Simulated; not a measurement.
# F8Ba2Cu2, r2SCAN: a self-consistent calculation at fixed positions

Program: an electronic-structure code (development build), plane waves with its own PAW datasets. The cell is strained, with displaced atoms. It was generated, and needn't be a real material.

## Input

Lengths are in Å, energies in eV and positions fractional. Keys for the starting density, mixing and convergence are left out.

```yaml
crystal:
  lattice:
    - [4.456818, -0.017775, -0.020033]
    - [2.256151, -6.992719, -0.056616]
    - [0.024844, -0.037028, -5.57527]
  atoms:
    - { symbol: F, position: [0.934833, 0.134997, 0.013944] }
    - { symbol: F, position: [0.059367, 0.859472, 0.482122] }
    - { symbol: F, position: [0.544678, 0.055051, 0.675768] }
    - { symbol: F, position: [0.534935, 0.966421, 0.154496] }
    - { symbol: F, position: [0.252679, 0.393424, 0.764602] }
    - { symbol: F, position: [0.667779, 0.598533, 0.249539] }
    - { symbol: F, position: [0.332503, 0.337504, 0.264991] }
    - { symbol: F, position: [0.684055, 0.645129, 0.748829] }
    - { symbol: Ba, position: [0.131803, 0.76515, 0.016497] }
    - { symbol: Ba, position: [0.831098, 0.2667, 0.507447] }
    - { symbol: Cu, position: [0.423037, 0.175012, 0.988625] }
    - { symbol: Cu, position: [0.61997, 0.81539, 0.470865] }
kpoints:
  mp_grid: { grid: [4, 3, 3], shift: [0.0, 0.0, 0.0] }
magnetization:
  spin_polarized: false
scf:
  occupations: { method: fermi_dirac }
  lower_state_search: "off"
hamiltonian:
  pseudopotentials: { kind: paw }
  xc: r2scan
basis:
  ecutwfc: 500
```

## Result

- Free energy: -31680.8069 eV per cell, -2640.0672 eV per atom (its zero depends on the PAW datasets)
- Energy extrapolated to zero smearing: -31680.7299 eV per cell
- Valence electrons: 114
- k-points at the start of the run: 19
- Spin: not polarised

Electrons near each atom are the smooth valence density's integral over a sphere (radii in Å: F 0.96, Ba 1.40, Cu 1.40). The spheres may overlap, only waves up to 11 Å⁻¹ are summed, and the values aren't ionic charges.

| Atom | Electrons |
|---|---|
| F 1 | 6.73 |
| F 2 | 6.72 |
| F 3 | 6.75 |
| F 4 | 6.83 |
| F 5 | 6.71 |
| F 6 | 6.72 |
| F 7 | 6.73 |
| F 8 | 6.71 |
| Ba 9 | 7.34 |
| Ba 10 | 7.35 |
| Cu 11 | 19.35 |
| Cu 12 | 18.62 |

Long-wave Fourier components of the smooth valence density, as the integral over the cell of the density times exp(-iG·r), in electrons:

| h k l | d, Å | Re | Im |
|---|---|---|---|
| 0 1 0 | 6.983 | 18.2 | -0.97 |
| 0 0 1 | 5.575 | 0.90 | -3.14 |
| 0 1 1 | 4.385 | 7.90 | -27.5 |
| 0 1 -1 | 4.329 | -1.99 | -24.0 |
| 1 1 0 | 4.255 | -29.8 | 5.91 |
| 1 0 0 | 4.236 | -29.0 | 7.14 |
| 0 2 0 | 3.492 | -20.9 | -1.13 |
| 1 1 1 | 3.403 | -4.18 | 10.7 |
| 1 0 1 | 3.380 | -0.21 | -16.7 |
| 1 0 -1 | 3.366 | -4.11 | -22.2 |
| 1 1 -1 | 3.362 | 4.73 | 14.5 |
| 1 2 0 | 3.232 | 12.1 | 7.48 |
| 1 -1 0 | 3.207 | 11.9 | 0.68 |
| 0 2 1 | 2.977 | 10.5 | -28.2 |

This state isn't known to be the ground state.
